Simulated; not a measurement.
# Sr2MnF4, r2SCAN +U with spin-orbit coupling: a self-consistent calculation at fixed positions

Program: an electronic-structure code (development build), plane waves with its own PAW datasets. The cell is a known structure type with other elements put in, at an estimated volume. It was generated, and needn't be a real material.

## Input

Lengths are in Å, energies in eV and positions fractional. Keys for the starting density, mixing and convergence are left out.

```yaml
crystal:
  lattice:
    - [0.0, 4.000222, 0.0]
    - [4.000222, 0.0, 0.0]
    - [2.000111, 2.000111, -6.566562]
  atoms:
    - { symbol: Sr, position: [0.35438, 0.35438, 0.29124] }
    - { symbol: Sr, position: [0.64562, 0.64562, 0.70876] }
    - { symbol: Mn, position: [0.0, 0.0, 0.0], spin: 4.5, spin_axis: [0.6887, -0.48081, 0.54269] }
    - { symbol: F, position: [0.5, 0.0, 0.0] }
    - { symbol: F, position: [0.0, 0.5, 0.0] }
    - { symbol: F, position: [0.15778, 0.15778, 0.68444] }
    - { symbol: F, position: [0.84222, 0.84222, 0.31556] }
kpoints:
  mp_grid: { grid: [5, 5, 3], shift: [0.5, 0.5, 0.0] }
magnetization:
  noncollinear: true
  spin_orbit: true
scf:
  occupations: { method: fermi_dirac }
hamiltonian:
  pseudopotentials: { kind: paw_fr }
  xc: r2scan
  hubbard:
    projectors: all-electron-ortho-atomic
    sites: [{ species: Mn, l: d, u_eff: 5.99 }]
basis:
  ecutwfc: 500
```

## Result

- Free energy: -14248.9435 eV per cell, -2035.5634 eV per atom (its zero depends on the PAW datasets)
- Energy extrapolated to zero smearing: -14248.9065 eV per cell
- Valence electrons: 63
- k-points at the start of the run: 38
- Spin: spinor wavefunctions
- Total spin moment of the cell: about (2.4, -1.7, 1.9) μB

Electrons near each atom are the smooth valence density's integral over a sphere (radii in Å: Sr 1.40, Mn 1.40, F 0.96). The spheres may overlap, only waves up to 11 Å⁻¹ are summed, and the values aren't ionic charges. The spin moments are the program's own, under a smooth weight round each atom that overlaps its neighbours', so an atom can show some of a neighbour's spin and they needn't add up to the total.

| Atom | Electrons | Spin moment (x, y, z), μB |
|---|---|---|
| Sr 1 | 8.07 | -0.11, 0.08, -0.09 |
| Sr 2 | 8.07 | -0.11, 0.08, -0.09 |
| Mn 3 | 14.66 | 3.01, -2.10, 2.37 |
| F 4 | 6.82 | 0.28, -0.20, 0.23 |
| F 5 | 6.82 | 0.28, -0.20, 0.23 |
| F 6 | 6.75 | 0.04, -0.03, 0.04 |
| F 7 | 6.75 | 0.04, -0.03, 0.04 |

Eigenvalues of the Hubbard occupation matrices (spin and orbital together):

- Mn 3 3d: 0.02 0.03 0.03 0.07 0.07 0.99 1.00 1.00 1.00 1.00

Long-wave Fourier components of the smooth valence density, as its integral over the cell times exp(-iG·r), in electrons:

| h k l | d, Å | Re | Im |
|---|---|---|---|
| 0 0 1 | 6.567 | 17.1 | 0.00 |
| 0 1 0 | 3.827 | 11.1 | 0.00 |
| 0 1 1 | 3.827 | 11.1 | 0.00 |
| 1 0 0 | 3.827 | 11.1 | 0.00 |
| 1 0 1 | 3.827 | 11.1 | 0.00 |
| 0 0 2 | 3.283 | 5.68 | 0.00 |
| 0 1 2 | 2.953 | 7.86 | 0.00 |
| 0 1 -1 | 2.953 | 7.86 | 0.00 |
| 1 0 2 | 2.953 | 7.86 | 0.00 |
| 1 0 -1 | 2.953 | 7.86 | 0.00 |
| 1 1 1 | 2.829 | 18.5 | 0.00 |
| 1 -1 0 | 2.829 | 18.5 | 0.00 |
| 1 1 0 | 2.598 | -6.45 | 0.00 |
| 1 1 2 | 2.598 | -6.45 | 0.00 |

This state isn't known to be the ground state.
